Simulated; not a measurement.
# CaSnB2O6, a composed functional: a self-consistent calculation at fixed positions

Program: an electronic-structure code (development build), plane waves with its own PAW datasets. The cell is strained, with displaced atoms. It was generated, and needn't be a real material.

## Input

Lengths are in Å, energies in eV and positions fractional. Keys for the starting density, mixing and convergence are left out.

```yaml
crystal:
  lattice:
    - [2.321449, 4.182124, -0.174315]
    - [-2.529915, 4.302482, 0.010128]
    - [-2.663928, 1.369688, 5.615666]
  atoms:
    - { symbol: Ca, position: [0.984539, 0.015788, 0.9915] }
    - { symbol: Sn, position: [0.49542, 0.998386, 0.502267] }
    - { symbol: B, position: [0.239722, 0.52966, 0.716512] }
    - { symbol: B, position: [0.759687, 0.475638, 0.284136] }
    - { symbol: O, position: [0.512802, 0.215034, 0.731843] }
    - { symbol: O, position: [0.272777, 0.782497, 0.719785] }
    - { symbol: O, position: [0.948707, 0.537527, 0.732139] }
    - { symbol: O, position: [0.48985, 0.787199, 0.268679] }
    - { symbol: O, position: [0.72648, 0.219311, 0.272968] }
    - { symbol: O, position: [0.056498, 0.447449, 0.273091] }
kpoints:
  mp_grid: { grid: [5, 5, 3], shift: [0.5, 0.5, 0.5] }
magnetization:
  spin_polarized: false
scf:
  occupations: { method: fermi_dirac }
  lower_state_search: "off"
hamiltonian:
  pseudopotentials: { kind: paw }
  xc: { exchange: { rpw86: 0.24, b88: 0.76 }, correlation: lyp }
basis:
  ecutwfc: 420
```

## Result

- Free energy: -11619.5623 eV per cell, -1161.9562 eV per atom (its zero depends on the PAW datasets)
- Energy extrapolated to zero smearing: -11619.5623 eV per cell
- Valence electrons: 66
- k-points at the start of the run: 38
- Spin: not polarised

Electrons near each atom are the smooth valence density's integral over a sphere (radii in Å: Ca 1.40, Sn 1.40, B 1.15, O 0.95). The spheres may overlap, only waves up to 11 Å⁻¹ are summed, and the values aren't ionic charges.

| Atom | Electrons |
|---|---|
| Ca 1 | 8.52 |
| Sn 2 | 12.58 |
| B 3 | 5.27 |
| B 4 | 5.26 |
| O 5 | 5.89 |
| O 6 | 5.92 |
| O 7 | 5.92 |
| O 8 | 5.89 |
| O 9 | 5.86 |
| O 10 | 5.95 |

Long-wave Fourier components of the smooth valence density, as the integral over the cell of the density times exp(-iG·r), in electrons:

| h k l | d, Å | Re | Im |
|---|---|---|---|
| 0 0 1 | 5.536 | -8.84 | 0.54 |
| 0 1 1 | 4.208 | -5.00 | -0.61 |
| 1 1 0 | 4.145 | -4.74 | -0.73 |
| 1 0 0 | 3.913 | -4.75 | 0.31 |
| 1 0 -1 | 3.814 | 7.38 | 0.87 |
| 0 1 0 | 3.745 | 7.47 | -1.01 |
| 1 1 1 | 3.712 | 6.70 | 0.83 |
| 0 1 2 | 3.058 | 22.5 | 0.07 |
| 1 1 -1 | 3.028 | 21.3 | 0.11 |
| 1 0 1 | 2.805 | 19.9 | 1.24 |
| 0 0 2 | 2.768 | -14.1 | 0.29 |
| 1 0 -2 | 2.697 | 2.04 | -0.82 |
| 0 1 -1 | 2.570 | 1.25 | -0.91 |
| 1 1 2 | 2.563 | 1.04 | 0.00 |

This state isn't known to be the ground state.
